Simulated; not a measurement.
# P8Co4, r2SCAN: a self-consistent calculation at fixed positions

Program: an electronic-structure code (development build), plane waves with its own PAW datasets. The cell matches entry 1536136 of the Crystallography Open Database, at 0.966 times its volume per atom.

## Input

Lengths are in Å, energies in eV and positions fractional. Keys for the starting density, mixing and convergence are left out.

```yaml
crystal:
  lattice:
    - [5.48684291, 0.0, 0.0]
    - [0.0, 5.48486603, 0.0]
    - [-2.31967626, 0.0, 5.04101592]
  atoms:
    - { symbol: P, position: [0.3383, 0.37213, 0.18196] }
    - { symbol: P, position: [0.6617, 0.87213, 0.31804] }
    - { symbol: P, position: [0.6617, 0.62787, 0.81804] }
    - { symbol: P, position: [0.3383, 0.12787, 0.68196] }
    - { symbol: Co, position: [0.27079, 0.00124, 0.28585] }
    - { symbol: Co, position: [0.72921, 0.50124, 0.21415] }
    - { symbol: Co, position: [0.72921, 0.99876, 0.71415] }
    - { symbol: Co, position: [0.27079, 0.49876, 0.78585] }
    - { symbol: P, position: [0.15899, 0.62666, 0.36478] }
    - { symbol: P, position: [0.84101, 0.12666, 0.13522] }
    - { symbol: P, position: [0.84101, 0.37334, 0.63522] }
    - { symbol: P, position: [0.15899, 0.87334, 0.86478] }
kpoints:
  mp_grid: { grid: [4, 4, 4], shift: [0.5, 0.5, 0.5] }
magnetization:
  spin_polarized: false
scf:
  occupations: { method: cold, width: 0.0129 }
  lower_state_search: "off"
hamiltonian:
  pseudopotentials: { kind: paw }
  xc: r2scan
basis:
  ecutwfc: 500
```

## Result

- Free energy: -26605.7026 eV per cell, -2217.1419 eV per atom (its zero depends on the PAW datasets)
- Energy extrapolated to zero smearing: -26605.7026 eV per cell
- Valence electrons: 108
- k-points at the start of the run: 16
- Spin: not polarised

Electrons near each atom are the smooth valence density's integral over a sphere (radii in Å: P 1.39, Co 1.39). The spheres may overlap, only waves up to 11 Å⁻¹ are summed, and the values aren't ionic charges.

| Atom | Electrons |
|---|---|
| P 1 | 5.09 |
| P 2 | 5.09 |
| P 3 | 5.09 |
| P 4 | 5.09 |
| Co 5 | 17.81 |
| Co 6 | 17.81 |
| Co 7 | 17.81 |
| Co 8 | 17.81 |
| P 9 | 4.95 |
| P 10 | 4.95 |
| P 11 | 4.95 |
| P 12 | 4.95 |

Long-wave Fourier components of the smooth valence density, as its integral over the cell times exp(-iG·r), in electrons:

| h k l | d, Å | Re | Im |
|---|---|---|---|
| 1 0 0 | 4.984 | -7.67 | 0.00 |
| 0 1 1 | 3.712 | -10.6 | 0.00 |
| 0 1 -1 | 3.712 | -10.6 | 0.00 |
| 1 1 0 | 3.689 | -0.52 | 0.00 |
| 1 -1 0 | 3.689 | 0.52 | 0.00 |
| 1 1 -1 | 3.545 | 49.0 | 0.00 |
| 1 -1 -1 | 3.545 | 49.0 | 0.00 |
| 1 0 -2 | 2.762 | -14.8 | 0.00 |
| 0 2 0 | 2.742 | 47.9 | 0.00 |
| 1 1 1 | 2.616 | -37.0 | 0.00 |
| 1 -1 1 | 2.616 | -37.0 | 0.00 |
| 0 0 2 | 2.521 | -44.8 | 0.00 |
| 2 0 0 | 2.492 | -47.7 | 0.00 |
| 1 1 -2 | 2.467 | 2.00 | 0.00 |

This state isn't known to be the ground state.
